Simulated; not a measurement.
# K2AuCl6, PBE: a self-consistent calculation at fixed positions

Program: an electronic-structure code (development build), plane waves with its own PAW datasets. The cell is a known structure type with other elements put in, then strained and with its atoms displaced. It was generated, and needn't be a real material.

## Input

Lengths are in Å, energies in eV and positions fractional. Keys for the starting density, mixing and convergence are left out.

```yaml
crystal:
  lattice:
    - [0.269891, 4.030777, 4.263549]
    - [4.295076, -0.038367, 4.571807]
    - [4.066051, 4.110011, 0.190657]
  atoms:
    - { symbol: K, position: [0.218015, 0.230922, 0.291549] }
    - { symbol: K, position: [0.759831, 0.705629, 0.789473] }
    - { symbol: Au, position: [0.022473, 6.2e-05, 0.989371] }
    - { symbol: Cl, position: [0.742351, 0.287435, 0.226702] }
    - { symbol: Cl, position: [0.236062, 0.762409, 0.247783] }
    - { symbol: Cl, position: [0.232787, 0.75884, 0.744028] }
    - { symbol: Cl, position: [0.758186, 0.244742, 0.795054] }
    - { symbol: Cl, position: [0.236754, 0.267878, 0.752161] }
    - { symbol: Cl, position: [0.769342, 0.76024, 0.238449] }
kpoints:
  mp_grid: { grid: [4, 4, 4], shift: [0.0, 0.5, 0.0] }
magnetization:
  spin_polarized: false
scf:
  occupations: { method: fermi_dirac, width: 0.0205 }
  lower_state_search: "off"
hamiltonian:
  pseudopotentials: { kind: paw }
  xc: pbe
basis:
  ecutwfc: 420
```

## Result

- Free energy: -22694.8028 eV per cell, -2521.6448 eV per atom (its zero depends on the PAW datasets)
- Energy extrapolated to zero smearing: -22694.8009 eV per cell
- Valence electrons: 79
- k-points at the start of the run: 32
- Spin: not polarised

Electrons near each atom are the smooth valence density's integral over a sphere (radii in Å: K 1.40, Au 1.40, Cl 1.28). The spheres may overlap, only waves up to 11 Å⁻¹ are summed, and the values aren't ionic charges.

| Atom | Electrons |
|---|---|
| K 1 | 8.05 |
| K 2 | 8.12 |
| Au 3 | 20.30 |
| Cl 4 | 6.62 |
| Cl 5 | 6.97 |
| Cl 6 | 6.82 |
| Cl 7 | 7.16 |
| Cl 8 | 6.64 |
| Cl 9 | 6.60 |

Long-wave Fourier components of the smooth valence density, as its integral over the cell times exp(-iG·r), in electrons:

| h k l | d, Å | Re | Im |
|---|---|---|---|
| 0 1 0 | 4.997 | 13.8 | -0.10 |
| 1 1 1 | 4.943 | 16.2 | -1.47 |
| 0 0 1 | 4.654 | 17.5 | 0.88 |
| 1 0 0 | 4.537 | 18.6 | -1.91 |
| 1 1 0 | 4.297 | 11.8 | -5.20 |
| 1 0 1 | 4.088 | 11.5 | 4.10 |
| 0 1 1 | 4.024 | 10.8 | 0.11 |
| 1 2 1 | 3.129 | 14.6 | 2.31 |
| 0 1 -1 | 3.006 | 13.3 | 2.10 |
| 2 1 1 | 2.920 | 14.0 | 0.52 |
| 1 1 2 | 2.886 | 14.4 | -1.79 |
| 1 -1 0 | 2.850 | 13.7 | -4.08 |
| 1 0 -1 | 2.777 | 12.9 | 2.03 |
| 1 2 0 | 2.675 | 9.28 | -1.04 |

This state isn't known to be the ground state.
